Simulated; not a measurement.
# Cu2Te4Ga2, r2SCAN: a self-consistent calculation at fixed positions

Program: an electronic-structure code (development build), plane waves with its own PAW datasets. The cell is strained, with displaced atoms. It was generated, and needn't be a real material.

## Input

Lengths are in Å, energies in eV and positions fractional. Keys for the starting density, mixing and convergence are left out.

```yaml
crystal:
  lattice:
    - [-0.166286, 6.060568, 0.031057]
    - [5.872617, -0.166286, 0.001218]
    - [2.851955, 2.916286, -6.107659]
  atoms:
    - { symbol: Cu, position: [0.967262, 0.070909, 0.962554] }
    - { symbol: Cu, position: [0.758148, 0.234876, 0.499755] }
    - { symbol: Te, position: [0.42686, 0.408273, 0.718428] }
    - { symbol: Te, position: [0.658068, 0.171357, 0.225635] }
    - { symbol: Te, position: [0.842287, 0.863463, 0.731323] }
    - { symbol: Te, position: [0.122605, 0.672638, 0.188359] }
    - { symbol: Ga, position: [0.541942, 0.495929, 0.965135] }
    - { symbol: Ga, position: [0.237749, 0.775271, 0.493424] }
kpoints:
  mp_grid: { grid: [4, 4, 3], shift: [0.5, 0.5, 0.5] }
magnetization:
  spin_polarized: false
scf:
  occupations: { method: gaussian, width: 0.0997 }
  lower_state_search: "off"
hamiltonian:
  pseudopotentials: { kind: paw }
  xc: r2scan
basis:
  ecutwfc: 500
```

## Result

- Free energy: -48822.9126 eV per cell, -6102.8641 eV per atom (its zero depends on the PAW datasets)
- Energy extrapolated to zero smearing: -48822.9126 eV per cell
- Valence electrons: 128
- k-points at the start of the run: 24
- Spin: not polarised

Electrons near each atom are the smooth valence density's integral over a sphere (radii in Å: Cu 1.40, Te 1.40, Ga 1.40). The spheres may overlap, only waves up to 11 Å⁻¹ are summed, and the values aren't ionic charges.

| Atom | Electrons |
|---|---|
| Cu 1 | 18.46 |
| Cu 2 | 18.63 |
| Te 3 | 14.26 |
| Te 4 | 14.30 |
| Te 5 | 14.38 |
| Te 6 | 14.06 |
| Ga 7 | 12.45 |
| Ga 8 | 11.83 |

Long-wave Fourier components of the smooth valence density, as the integral over the cell of the density times exp(-iG·r), in electrons:

| h k l | d, Å | Re | Im |
|---|---|---|---|
| 0 0 1 | 6.124 | 2.26 | 6.87 |
| 1 0 0 | 5.449 | 5.47 | 19.6 |
| 1 0 1 | 5.405 | 3.35 | -6.30 |
| 0 1 0 | 5.292 | 5.42 | -11.0 |
| 0 1 1 | 5.289 | -0.64 | -0.11 |
| 1 -1 0 | 4.335 | -2.88 | 2.44 |
| 1 1 1 | 4.100 | 0.87 | -4.00 |
| 1 -1 -1 | 3.549 | 43.2 | -41.2 |
| 1 -1 1 | 3.527 | 31.6 | 51.3 |
| 1 1 0 | 3.419 | 59.7 | 32.1 |
| 1 0 -1 | 3.401 | 11.0 | 1.49 |
| 1 1 2 | 3.395 | 55.9 | -32.5 |
| 1 0 2 | 3.369 | 5.73 | 5.36 |
| 0 1 -1 | 3.352 | 1.81 | 2.45 |

This state isn't known to be the ground state.
